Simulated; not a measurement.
# Mn2Ge2Br6, a composed functional: a self-consistent calculation at fixed positions

Program: an electronic-structure code (development build), plane waves with its own PAW datasets. The cell is a known structure type with other elements put in, at an estimated volume. It was generated, and needn't be a real material.

## Input

Lengths are in Å, energies in eV and positions fractional. Keys for the starting density, mixing and convergence are left out.

```yaml
crystal:
  lattice:
    - [6.672062, 0.0, 0.0]
    - [-3.336031, 5.778183, 0.0]
    - [-3.336031, 1.926061, 6.352575]
  atoms:
    - { symbol: Mn, position: [0.36388, 0.63612, 0.09164] }
    - { symbol: Mn, position: [0.63612, 0.36388, 0.90836] }
    - { symbol: Ge, position: [0.15687, 0.84313, 0.47061] }
    - { symbol: Ge, position: [0.84313, 0.15687, 0.52939] }
    - { symbol: Br, position: [0.5599, 0.796, 0.7221] }
    - { symbol: Br, position: [0.204, 0.0418, 0.7221] }
    - { symbol: Br, position: [0.9582, 0.4401, 0.7221] }
    - { symbol: Br, position: [0.4401, 0.204, 0.2779] }
    - { symbol: Br, position: [0.796, 0.9582, 0.2779] }
    - { symbol: Br, position: [0.0418, 0.5599, 0.2779] }
kpoints:
  mp_grid: { grid: [3, 3, 3], shift: [0.0, 0.0, 0.0] }
magnetization:
  spin_polarized: false
scf:
  occupations: { method: fermi_dirac, width: 0.0196 }
  lower_state_search: "off"
hamiltonian:
  pseudopotentials: { kind: paw }
  xc: { exchange: r2scan, correlation: pbesol }
basis:
  ecutwfc: 500
```

## Result

- Free energy: -33221.4417 eV per cell, -3322.1442 eV per atom (its zero depends on the PAW datasets)
- Energy extrapolated to zero smearing: -33221.4417 eV per cell
- Valence electrons: 100
- k-points at the start of the run: 6
- Spin: not polarised

Electrons near each atom are the smooth valence density's integral over a sphere (radii in Å: Mn 1.40, Ge 1.40, Br 1.40). The spheres may overlap, only waves up to 11 Å⁻¹ are summed, and the values aren't ionic charges.

| Atom | Electrons |
|---|---|
| Mn 1 | 13.85 |
| Mn 2 | 13.85 |
| Ge 3 | 12.97 |
| Ge 4 | 12.97 |
| Br 5 | 6.26 |
| Br 6 | 6.26 |
| Br 7 | 6.26 |
| Br 8 | 6.26 |
| Br 9 | 6.26 |
| Br 10 | 6.26 |

Long-wave Fourier components of the smooth valence density, as its integral over the cell times exp(-iG·r), in electrons:

| h k l | d, Å | Re | Im |
|---|---|---|---|
| 0 0 1 | 6.353 | -7.85 | 0.00 |
| 1 0 0 | 5.530 | -0.47 | 0.00 |
| 0 1 0 | 5.530 | -0.47 | 0.00 |
| 1 -1 -1 | 5.530 | -0.47 | 0.00 |
| 1 0 -1 | 4.941 | -16.5 | 0.00 |
| 1 -1 0 | 4.941 | -16.5 | 0.00 |
| 0 1 1 | 4.941 | -16.5 | 0.00 |
| 1 0 1 | 3.676 | -34.8 | 0.00 |
| 0 1 -1 | 3.676 | -34.8 | 0.00 |
| 1 -1 -2 | 3.676 | -34.8 | 0.00 |
| 1 1 0 | 3.336 | 32.9 | 0.00 |
| 2 -1 -1 | 3.336 | 32.9 | 0.00 |
| 1 -2 -1 | 3.336 | 32.9 | 0.00 |
| 1 0 -2 | 3.182 | 12.3 | 0.00 |

This state isn't known to be the ground state.
